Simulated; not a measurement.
# Ni2Na2F6, r2SCAN: a self-consistent calculation at fixed positions

Program: an electronic-structure code (development build), plane waves with its own PAW datasets. The cell matches entry 2300484 of the Crystallography Open Database, at 1.046 times its volume per atom.

## Input

Lengths are in Å, energies in eV and positions fractional. Keys for the starting density, mixing and convergence are left out.

```yaml
crystal:
  lattice:
    - [3.07494, 0.0, 0.0]
    - [1.53747, -5.102265, 0.0]
    - [0.0, 0.0, -7.504949]
  atoms:
    - { symbol: Ni, position: [0.0, 0.0, 0.0] }
    - { symbol: Ni, position: [0.0, 0.0, 0.5] }
    - { symbol: Na, position: [0.254, 0.492, 0.75] }
    - { symbol: Na, position: [0.746, 0.508, 0.25] }
    - { symbol: F, position: [0.9276, 0.1448, 0.75] }
    - { symbol: F, position: [0.0724, 0.8552, 0.25] }
    - { symbol: F, position: [0.6273, 0.7454, 0.9424] }
    - { symbol: F, position: [0.3727, 0.2546, 0.4424] }
    - { symbol: F, position: [0.3727, 0.2546, 0.0576] }
    - { symbol: F, position: [0.6273, 0.7454, 0.5576] }
kpoints:
  mp_grid: { grid: [6, 4, 3], shift: [0.0, 0.5, 0.5] }
magnetization:
  spin_polarized: false
scf:
  occupations: { method: methfessel_paxton, width: 0.1494 }
  lower_state_search: "off"
hamiltonian:
  pseudopotentials: { kind: paw }
  xc: r2scan
basis:
  ecutwfc: 500
```

## Result

- Free energy: -19530.5416 eV per cell, -1953.0542 eV per atom (its zero depends on the PAW datasets)
- Energy extrapolated to zero smearing: -19530.5309 eV per cell
- Valence electrons: 96
- k-points at the start of the run: 24
- Spin: not polarised

Electrons near each atom are the smooth valence density's integral over a sphere (radii in Å: Ni 1.38, Na 1.40, F 0.96). The spheres may overlap, only waves up to 11 Å⁻¹ are summed, and the values aren't ionic charges.

| Atom | Electrons |
|---|---|
| Ni 1 | 17.51 |
| Ni 2 | 17.51 |
| Na 3 | 8.27 |
| Na 4 | 8.27 |
| F 5 | 6.73 |
| F 6 | 6.73 |
| F 7 | 6.72 |
| F 8 | 6.72 |
| F 9 | 6.72 |
| F 10 | 6.72 |

Long-wave Fourier components of the smooth valence density, as its integral over the cell times exp(-iG·r), in electrons:

| h k l | d, Å | Re | Im |
|---|---|---|---|
| 0 1 0 | 5.102 | 23.5 | 0.00 |
| 0 1 1 | 4.220 | 1.78 | 0.00 |
| 0 1 -1 | 4.220 | -1.78 | 0.00 |
| 0 0 2 | 3.752 | 20.9 | 0.00 |
| 0 1 2 | 3.023 | 33.0 | 0.00 |
| 0 1 -2 | 3.023 | 33.0 | 0.00 |
| 1 0 0 | 2.944 | 20.9 | 0.00 |
| 1 1 0 | 2.944 | 20.9 | 0.00 |
| 1 0 1 | 2.741 | 2.93 | 0.00 |
| 1 0 -1 | 2.741 | -2.93 | 0.00 |
| 1 1 1 | 2.741 | -2.93 | 0.00 |
| 1 1 -1 | 2.741 | 2.93 | 0.00 |
| 0 2 0 | 2.551 | 14.8 | 0.00 |
| 0 2 1 | 2.415 | 8.38 | 0.00 |

This state isn't known to be the ground state.
